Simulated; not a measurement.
# F6ZrCr, r2SCAN: a self-consistent calculation at fixed positions

Program: an electronic-structure code (development build), plane waves with its own PAW datasets. The cell is a known structure type with other elements put in, at an estimated volume. It was generated, and needn't be a real material.

## Input

Lengths are in Å, energies in eV and positions fractional. Keys for the starting density, mixing and convergence are left out.

```yaml
crystal:
  lattice:
    - [0.0, 4.03198, 4.03198]
    - [4.03198, 0.0, 4.03198]
    - [4.03198, 4.03198, 0.0]
  atoms:
    - { symbol: F, position: [0.24575, 0.75425, 0.24575], spin: 0.0 }
    - { symbol: F, position: [0.24575, 0.75425, 0.75425], spin: 0.0 }
    - { symbol: F, position: [0.75425, 0.24575, 0.75425], spin: 0.0 }
    - { symbol: F, position: [0.75425, 0.24575, 0.24575], spin: 0.0 }
    - { symbol: F, position: [0.24575, 0.24575, 0.75425], spin: 0.0 }
    - { symbol: F, position: [0.75425, 0.75425, 0.24575], spin: 0.0 }
    - { symbol: Zr, position: [0.0, 0.0, 0.0], spin: 0.0 }
    - { symbol: Cr, position: [0.5, 0.5, 0.5], spin: 3.0 }
kpoints:
  mp_grid: { grid: [4, 4, 4], shift: [0.0, 0.0, 0.0] }
magnetization:
  spin_polarized: true
  magnetic_field: -127.74
scf:
  occupations: { method: cold, width: 0.0668 }
hamiltonian:
  pseudopotentials: { kind: paw }
  xc: r2scan
basis:
  ecutwfc: 500
```

## Result

- Free energy: -12446.6835 eV per cell, -1555.8354 eV per atom (its zero depends on the PAW datasets)
- Energy extrapolated to zero smearing: -12446.6835 eV per cell
- Valence electrons: 68
- k-points at the start of the run: 36 (the crystal's symmetry wasn't imposed)
- Spin: collinear
- Total spin moment of the cell: about -4.0 μB

Electrons near each atom are the smooth valence density's integral over a sphere (radii in Å: F 0.96, Zr 1.40, Cr 1.40). The spheres may overlap, only waves up to 11 Å⁻¹ are summed, and the values aren't ionic charges. The spin moments are the program's own, from other spheres that don't overlap.

| Atom | Electrons | Spin moment, μB |
|---|---|---|
| F 1 | 6.79 | 0.00 |
| F 2 | 6.80 | -0.02 |
| F 3 | 6.79 | 0.00 |
| F 4 | 6.80 | -0.02 |
| F 5 | 6.80 | -0.02 |
| F 6 | 6.80 | -0.02 |
| Zr 7 | 10.64 | -0.03 |
| Cr 8 | 13.33 | -3.21 |

Long-wave Fourier components of the smooth valence density, as its integral over the cell times exp(-iG·r), in electrons:

| h k l | d, Å | Re | Im |
|---|---|---|---|
| 0 0 1 | 4.656 | -2.10 | 0.00 |
| 0 1 0 | 4.656 | -2.10 | 0.00 |
| 1 0 0 | 4.656 | -2.10 | 0.00 |
| 1 1 1 | 4.656 | -2.10 | 0.00 |
| 0 1 1 | 4.032 | 30.6 | 0.00 |
| 1 0 1 | 4.032 | 30.7 | 0.00 |
| 1 1 0 | 4.032 | 30.6 | 0.00 |
| 0 1 -1 | 2.851 | 3.87 | 0.00 |
| 1 0 -1 | 2.851 | 3.76 | 0.00 |
| 1 1 2 | 2.851 | 3.87 | 0.00 |
| 1 2 1 | 2.851 | 3.76 | 0.00 |
| 1 -1 0 | 2.851 | 3.87 | 0.00 |
| 2 1 1 | 2.851 | 3.87 | 0.00 |
| 0 1 2 | 2.431 | -3.86 | 0.00 |

This state isn't known to be the ground state.
